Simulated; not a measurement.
# SbMgAg, a composed functional: a self-consistent calculation at fixed positions

Program: an electronic-structure code (development build), plane waves with its own PAW datasets. The cell is a known structure type with other elements put in, at an estimated volume. It was generated, and needn't be a real material.

## Input

Lengths are in Å, energies in eV and positions fractional. Keys for the starting density, mixing and convergence are left out.

```yaml
crystal:
  lattice:
    - [0.0, 3.23322, 3.23322]
    - [3.23322, 0.0, 3.23322]
    - [3.23322, 3.23322, 0.0]
  atoms:
    - { symbol: Sb, position: [0.0, 0.0, 0.0] }
    - { symbol: Mg, position: [0.5, 0.5, 0.5] }
    - { symbol: Ag, position: [0.25, 0.25, 0.25] }
kpoints:
  mp_grid: { grid: [3, 3, 3], shift: [0, 0, 0] }
magnetization:
  spin_polarized: false
scf:
  occupations: { method: fermi_dirac }
hamiltonian:
  pseudopotentials: { kind: paw }
  xc:
    exchange: pbe
    correlation: pbe
    exx: { coeff: 0.307, omega: 0.282 }
basis:
  ecutwfc: 420
```

## Result

The hybrid ran on the mesh above. Its free energy and density were then corrected to a 5×5×5 mesh, by adding the change that a PBE run showed between the two meshes.

- Free energy: -16009.1390 eV per cell, -5336.3797 eV per atom (its zero depends on the PAW datasets)
- Valence electrons: 44
- k-points at the start of the run: 4
- Spin: not polarised

Electrons near each atom are the smooth valence density's integral over a sphere (radii in Å: Sb 1.40, Mg 1.40, Ag 1.40). The spheres may overlap, only waves up to 11 Å⁻¹ are summed, and the values aren't ionic charges.

| Atom | Electrons |
|---|---|
| Sb 1 | 13.18 |
| Mg 2 | 8.82 |
| Ag 3 | 18.27 |

Long-wave Fourier components of the smooth valence density, as the integral over the cell of the density times exp(-iG·r), in electrons:

| h k l | d, Å | Re | Im |
|---|---|---|---|
| 0 0 1 | 3.733 | 2.76 | -14.4 |
| 0 1 0 | 3.733 | 2.76 | -14.4 |
| 1 0 0 | 3.733 | 2.76 | -14.4 |
| 1 1 1 | 3.733 | 2.76 | 14.4 |
| 0 1 1 | 3.233 | 3.39 | 0.00 |
| 1 0 1 | 3.233 | 3.39 | 0.00 |
| 1 1 0 | 3.233 | 3.39 | 0.00 |
| 0 1 -1 | 2.286 | 22.8 | 0.00 |
| 1 0 -1 | 2.286 | 22.8 | 0.00 |
| 1 1 2 | 2.286 | 22.8 | 0.00 |
| 1 2 1 | 2.286 | 22.8 | 0.00 |
| 1 -1 0 | 2.286 | 22.8 | 0.00 |
| 2 1 1 | 2.286 | 22.8 | 0.00 |
| 0 1 2 | 1.950 | -0.03 | 7.99 |

This state isn't known to be the ground state.
